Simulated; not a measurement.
# Si2Tm2Cu2, r2SCAN +U: a self-consistent calculation at fixed positions

Program: an electronic-structure code (development build), plane waves with its own PAW datasets. The cell matches entry 1542220 of the Crystallography Open Database, at 0.980 times its volume per atom.

## Input

Lengths are in Å, energies in eV and positions fractional. Keys for the starting density, mixing and convergence are left out.

```yaml
crystal:
  lattice:
    - [4.10603612, 0.0, 0.0]
    - [-2.05301806, 3.55593256, 0.0]
    - [0.0, 0.0, 7.12348598]
  atoms:
    - { symbol: Si, position: [0.3333, 0.6667, 0.75] }
    - { symbol: Si, position: [0.6666, 0.3333, 0.25] }
    - { symbol: Tm, position: [0.0, 0.0, 0.0], spin: 2.0 }
    - { symbol: Tm, position: [0.0, 0.0, 0.5], spin: -2.0 }
    - { symbol: Cu, position: [0.3333, 0.6667, 0.25], spin: 1.0 }
    - { symbol: Cu, position: [0.6666, 0.3333, 0.75], spin: -1.0 }
kpoints:
  mp_grid: { grid: [5, 5, 3], shift: [0.0, 0.0, 0.5] }
magnetization:
  spin_polarized: true
scf:
  occupations: { method: cold, width: 0.0494 }
hamiltonian:
  pseudopotentials: { kind: paw }
  xc: r2scan
  hubbard:
    projectors: all-electron-ortho-atomic
    sites: [{ species: Cu, l: d, u_eff: 5.45 }]
basis:
  ecutwfc: 500
```

## Result

- Free energy: -40388.6656 eV per cell, -6731.4443 eV per atom (its zero depends on the PAW datasets)
- Energy extrapolated to zero smearing: -40388.6632 eV per cell
- Valence electrons: 92
- k-points at the start of the run: 38
- Spin: collinear
- Total spin moment of the cell: about 0.0 μB

Electrons near each atom are the smooth valence density's integral over a sphere (radii in Å: Si 1.40, Tm 1.40, Cu 1.40). The spheres may overlap, only waves up to 11 Å⁻¹ are summed, and the values aren't ionic charges. The spin moments are the program's own, from other spheres that don't overlap.

| Atom | Electrons | Spin moment, μB |
|---|---|---|
| Si 1 | 3.56 | 0.00 |
| Si 2 | 3.56 | 0.00 |
| Tm 3 | 20.79 | 1.74 |
| Tm 4 | 20.78 | -1.74 |
| Cu 5 | 18.92 | 0.00 |
| Cu 6 | 18.92 | 0.00 |

Long-wave Fourier components of the smooth valence density, as its integral over the cell times exp(-iG·r), in electrons:

| h k l | d, Å | Re | Im |
|---|---|---|---|
| 0 0 2 | 3.562 | -0.45 | 0.00 |
| 0 1 0 | 3.556 | 16.8 | 0.00 |
| 1 0 0 | 3.556 | 16.8 | -0.01 |
| 1 -1 0 | 3.556 | 16.8 | -0.01 |
| 0 1 1 | 3.182 | 23.7 | 0.00 |
| 0 1 -1 | 3.182 | -23.7 | 0.00 |
| 1 0 1 | 3.182 | -23.7 | -0.01 |
| 1 0 -1 | 3.182 | 23.7 | 0.01 |
| 1 -1 1 | 3.182 | 23.7 | 0.01 |
| 1 -1 -1 | 3.182 | -23.7 | -0.01 |
| 0 1 2 | 2.517 | 41.8 | 0.00 |
| 0 1 -2 | 2.517 | 41.8 | 0.00 |
| 1 0 2 | 2.517 | 41.8 | 0.00 |
| 1 0 -2 | 2.517 | 41.8 | 0.00 |

This state isn't known to be the ground state. An open f shell has many self-consistent states, and a run often ends in a higher one.
